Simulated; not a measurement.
# DyNa15F16, PBE +U: a self-consistent calculation at fixed positions

Program: an electronic-structure code (development build), plane waves with its own PAW datasets. The cell is a crystal's, with a point defect. It was generated, and needn't be a real material.

## Input

Lengths are in Å, energies in eV and positions fractional. Keys for the starting density, mixing and convergence are left out.

```yaml
crystal:
  lattice:
    - [-4.66500987, 4.66500987, 4.66500987]
    - [4.66500987, -4.66500987, 4.66500987]
    - [4.66500987, 4.66500987, -4.66500987]
  atoms:
    - { symbol: Dy, position: [0.0, 0.0, 0.0], spin: 5.0 }
    - { symbol: Na, position: [0.0, 0.25, 0.75] }
    - { symbol: Na, position: [0.0, 0.5, 0.5] }
    - { symbol: Na, position: [0.0, 0.75, 0.25] }
    - { symbol: Na, position: [0.25, 0.0, 0.75] }
    - { symbol: Na, position: [0.25, 0.25, 0.5] }
    - { symbol: Na, position: [0.25, 0.5, 0.25] }
    - { symbol: Na, position: [0.25, 0.75, 0.0] }
    - { symbol: Na, position: [0.5, 0.0, 0.5] }
    - { symbol: Na, position: [0.5, 0.25, 0.25] }
    - { symbol: Na, position: [0.5, 0.5, 0.0] }
    - { symbol: Na, position: [0.5, 0.75, 0.75] }
    - { symbol: Na, position: [0.75, 0.0, 0.25] }
    - { symbol: Na, position: [0.75, 0.25, 0.0] }
    - { symbol: Na, position: [0.75, 0.5, 0.75] }
    - { symbol: Na, position: [0.75, 0.75, 0.5] }
    - { symbol: F, position: [0.5, 0.5, 0.5] }
    - { symbol: F, position: [0.5, 0.75, 0.25] }
    - { symbol: F, position: [0.5, 0.0, 0.0] }
    - { symbol: F, position: [0.5, 0.25, 0.75] }
    - { symbol: F, position: [0.75, 0.5, 0.25] }
    - { symbol: F, position: [0.737304006, 0.737304006, 0.0] }
    - { symbol: F, position: [0.737304006, 0.0, 0.737304006] }
    - { symbol: F, position: [0.75, 0.25, 0.5] }
    - { symbol: F, position: [0.0, 0.5, 0.0] }
    - { symbol: F, position: [0.0, 0.737304006, 0.737304006] }
    - { symbol: F, position: [0.0, 0.0, 0.5] }
    - { symbol: F, position: [0.0, 0.262695994, 0.262695994] }
    - { symbol: F, position: [0.25, 0.5, 0.75] }
    - { symbol: F, position: [0.25, 0.75, 0.5] }
    - { symbol: F, position: [0.262695994, 0.0, 0.262695994] }
    - { symbol: F, position: [0.262695994, 0.262695994, 0.0] }
kpoints:
  mp_grid: { grid: [3, 3, 3], shift: [0.0, 0.0, 0.0] }
magnetization:
  spin_polarized: true
scf:
  occupations: { method: fermi_dirac, width: 0.0406 }
hamiltonian:
  pseudopotentials: { kind: paw }
  xc: pbe
  hubbard:
    projectors: all-electron-ortho-atomic
    sites: [{ species: Dy, l: f, u_eff: 4.38 }]
basis:
  ecutwfc: 420
total_charge: 2
```

## Result

- Free energy: -45888.2216 eV per cell, -1434.0069 eV per atom (its zero depends on the PAW datasets)
- Energy extrapolated to zero smearing: -45888.2216 eV per cell
- Valence electrons: 265
- k-points at the start of the run: 14 (the crystal's symmetry wasn't imposed)
- Spin: collinear

Electrons near each atom are the smooth valence density's integral over a sphere (radii in Å: Dy 1.40, Na 1.40, F 0.96). The spheres may overlap, only waves up to 11 Å⁻¹ are summed, and the values aren't ionic charges. The spin moments are the program's own, from other spheres that don't overlap.

| Atom | Electrons | Spin moment, μB |
|---|---|---|
| Dy 1 | 17.43 | 4.94 |
| Na 2 | 8.41 | 0.00 |
| Na 3 | 8.47 | 0.00 |
| Na 4 | 8.41 | 0.00 |
| Na 5 | 8.42 | 0.00 |
| Na 6 | 8.42 | 0.00 |
| Na 7 | 8.41 | 0.00 |
| Na 8 | 8.41 | 0.00 |
| Na 9 | 8.47 | 0.00 |
| Na 10 | 8.42 | 0.00 |
| Na 11 | 8.47 | 0.00 |
| Na 12 | 8.42 | 0.00 |
| Na 13 | 8.42 | 0.00 |
| Na 14 | 8.41 | 0.00 |
| Na 15 | 8.41 | 0.00 |
| Na 16 | 8.42 | 0.00 |
| F 17 | 6.70 | 0.00 |
| F 18 | 6.71 | 0.00 |
| F 19 | 6.70 | 0.00 |
| F 20 | 6.71 | 0.00 |
| F 21 | 6.71 | 0.00 |
| F 22 | 6.69 | 0.00 |
| F 23 | 6.69 | 0.00 |
| F 24 | 6.71 | 0.00 |
| F 25 | 6.70 | 0.00 |
| F 26 | 6.69 | 0.00 |
| F 27 | 6.70 | 0.00 |
| F 28 | 6.69 | 0.00 |
| F 29 | 6.71 | 0.00 |
| F 30 | 6.71 | 0.00 |
| F 31 | 6.69 | 0.00 |
| F 32 | 6.69 | 0.00 |

Eigenvalues of the Hubbard occupation matrices (spin up; spin down):

- Dy 1 4f: 1.00 1.00 1.00 1.00 1.00 1.00 1.00; 0.01 0.01 0.01 0.02 0.02 1.00 1.00

Long-wave Fourier components of the smooth valence density, as its integral over the cell times exp(-iG·r), in electrons:

| h k l | d, Å | Re | Im |
|---|---|---|---|
| 0 0 1 | 6.597 | 6.66 | 0.00 |
| 0 1 0 | 6.597 | 6.66 | 0.00 |
| 0 1 -1 | 6.597 | 6.66 | 0.00 |
| 1 0 0 | 6.597 | 6.66 | 0.00 |
| 1 0 -1 | 6.597 | 6.66 | 0.00 |
| 1 -1 0 | 6.597 | 6.66 | 0.00 |
| 1 1 -1 | 4.665 | 7.92 | 0.00 |
| 1 -1 1 | 4.665 | 7.92 | 0.00 |
| 1 -1 -1 | 4.665 | 7.92 | 0.00 |
| 0 1 1 | 3.809 | 5.45 | 0.00 |
| 0 1 -2 | 3.809 | 5.45 | 0.00 |
| 0 2 -1 | 3.809 | 5.46 | 0.00 |
| 1 0 1 | 3.809 | 5.45 | 0.00 |
| 1 0 -2 | 3.809 | 5.45 | 0.00 |

This state isn't known to be the ground state. An open f shell has many self-consistent states, and a run often ends in a higher one.
